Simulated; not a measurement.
# Te2, PBE: a self-consistent calculation at fixed positions

Program: an electronic-structure code (development build), plane waves with its own PAW datasets. The system is an isolated atom, molecule or cluster in a periodic box.

## Input

Lengths are in Å, energies in eV and positions fractional. Keys for the starting density, mixing and convergence are left out.

```yaml
crystal:
  lattice:
    - [8.817968, 0.0, 0.0]
    - [0.0, 9.669957, 0.0]
    - [0.0, 0.0, 10.121919]
  atoms:
    - { symbol: Te, position: [0.934433, 0.770045, 0.558504] }
    - { symbol: Te, position: [0.076163, 0.593984, 0.753906] }
kpoints:
  mp_grid: { grid: [1, 1, 1], shift: [0.0, 0.0, 0.0] }
magnetization:
  spin_polarized: false
scf:
  occupations: { method: fermi_dirac }
  lower_state_search: "off"
hamiltonian:
  pseudopotentials: { kind: paw }
  xc: pbe
basis:
  ecutwfc: 420
```

## Result

- Free energy: -13957.8569 eV per cell, -6978.9285 eV per atom (its zero depends on the PAW datasets)
- Energy extrapolated to zero smearing: -13957.7183 eV per cell
- Valence electrons: 32
- k-points at the start of the run: 1
- Spin: not polarised

Electrons near each atom are the smooth valence density's integral over a sphere (radii in Å: Te 1.40). The spheres may overlap, only waves up to 11 Å⁻¹ are summed, and the values aren't ionic charges.

| Atom | Electrons |
|---|---|
| Te 1 | 13.86 |
| Te 2 | 13.86 |

Long-wave Fourier components of the smooth valence density, as its integral over the cell times exp(-iG·r), in electrons:

| h k l | d, Å | Re | Im |
|---|---|---|---|
| 0 0 1 | 10.122 | -13.7 | 20.5 |
| 0 1 0 | 9.670 | -10.6 | 23.3 |
| 1 0 0 | 8.818 | 26.7 | -0.89 |
| 0 1 1 | 6.992 | -14.9 | -24.0 |
| 0 1 -1 | 6.992 | 11.2 | -1.83 |
| 1 0 1 | 6.649 | -7.32 | 11.8 |
| 1 0 -1 | 6.649 | -16.1 | -22.4 |
| 1 1 0 | 6.516 | -10.6 | 25.6 |
| 1 -1 0 | 6.516 | -6.77 | -13.6 |
| 1 1 1 | 5.479 | -12.8 | -19.3 |
| 1 1 -1 | 5.479 | 19.5 | -3.86 |
| 1 -1 1 | 5.479 | -0.95 | -0.12 |
| 1 -1 -1 | 5.479 | -12.2 | 21.2 |
| 0 0 2 | 5.061 | -3.35 | -8.10 |

This state isn't known to be the ground state.
